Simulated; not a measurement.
# Bi2Cd2I2Se4, PBE: a self-consistent calculation at fixed positions

Program: an electronic-structure code (development build), plane waves with its own PAW datasets. The cell is strained, with displaced atoms. It was generated, and needn't be a real material.

## Input

Lengths are in Å, energies in eV and positions fractional. Keys for the starting density, mixing and convergence are left out.

```yaml
crystal:
  lattice:
    - [0.061404, 4.175121, 0.036957]
    - [6.894917, -1.987523, -0.024224]
    - [0.167326, -0.08756, -10.203415]
  atoms:
    - { symbol: Bi, position: [0.342788, 0.604565, 0.308688] }
    - { symbol: Bi, position: [0.69546, 0.409625, 0.666146] }
    - { symbol: Cd, position: [0.00538, 0.038884, 0.512381] }
    - { symbol: Cd, position: [0.151852, 0.016284, 0.990128] }
    - { symbol: I, position: [0.334241, 0.690926, 0.928636] }
    - { symbol: I, position: [0.596395, 0.299471, 0.07613] }
    - { symbol: Se, position: [0.90705, 0.840848, 0.250967] }
    - { symbol: Se, position: [0.041762, 0.144243, 0.77739] }
    - { symbol: Se, position: [0.318956, 0.662422, 0.541271] }
    - { symbol: Se, position: [0.595915, 0.268214, 0.437995] }
kpoints:
  mp_grid: { grid: [5, 3, 2], shift: [0.0, 0.5, 0.5] }
magnetization:
  spin_polarized: false
scf:
  occupations: { method: fermi_dirac, width: 0.0248 }
  lower_state_search: "off"
hamiltonian:
  pseudopotentials: { kind: paw }
  xc: pbe
basis:
  ecutwfc: 420
```

## Result

- Free energy: -78206.4876 eV per cell, -7820.6488 eV per atom (its zero depends on the PAW datasets)
- Energy extrapolated to zero smearing: -78206.4876 eV per cell
- Valence electrons: 168
- k-points at the start of the run: 15
- Spin: not polarised

Electrons near each atom are the smooth valence density's integral over a sphere (radii in Å: Bi 1.40, Cd 1.40, I 1.40, Se 1.40). The spheres may overlap, only waves up to 11 Å⁻¹ are summed, and the values aren't ionic charges.

| Atom | Electrons |
|---|---|
| Bi 1 | 12.87 |
| Bi 2 | 12.72 |
| Cd 3 | 18.59 |
| Cd 4 | 18.86 |
| I 5 | 15.10 |
| I 6 | 15.18 |
| Se 7 | 15.01 |
| Se 8 | 15.04 |
| Se 9 | 15.13 |
| Se 10 | 15.09 |

Long-wave Fourier components of the smooth valence density, as its integral over the cell times exp(-iG·r), in electrons:

| h k l | d, Å | Re | Im |
|---|---|---|---|
| 0 0 1 | 10.202 | -9.67 | -0.81 |
| 0 1 0 | 6.922 | 12.3 | -6.92 |
| 0 1 1 | 5.776 | 25.7 | 4.36 |
| 0 1 -1 | 5.682 | -4.75 | 0.34 |
| 0 0 2 | 5.101 | 31.3 | 4.39 |
| 0 1 2 | 4.141 | 3.86 | -1.46 |
| 0 1 -2 | 4.072 | 25.3 | -13.9 |
| 1 0 0 | 4.029 | 6.34 | -16.6 |
| 1 -1 0 | 3.964 | 20.0 | -8.50 |
| 1 0 -1 | 3.763 | -9.34 | -22.8 |
| 1 0 1 | 3.732 | 7.96 | -3.28 |
| 1 -1 -1 | 3.722 | 11.1 | -11.4 |
| 1 -1 1 | 3.668 | -10.6 | -15.6 |
| 0 2 0 | 3.461 | -9.08 | -20.1 |

This state isn't known to be the ground state.
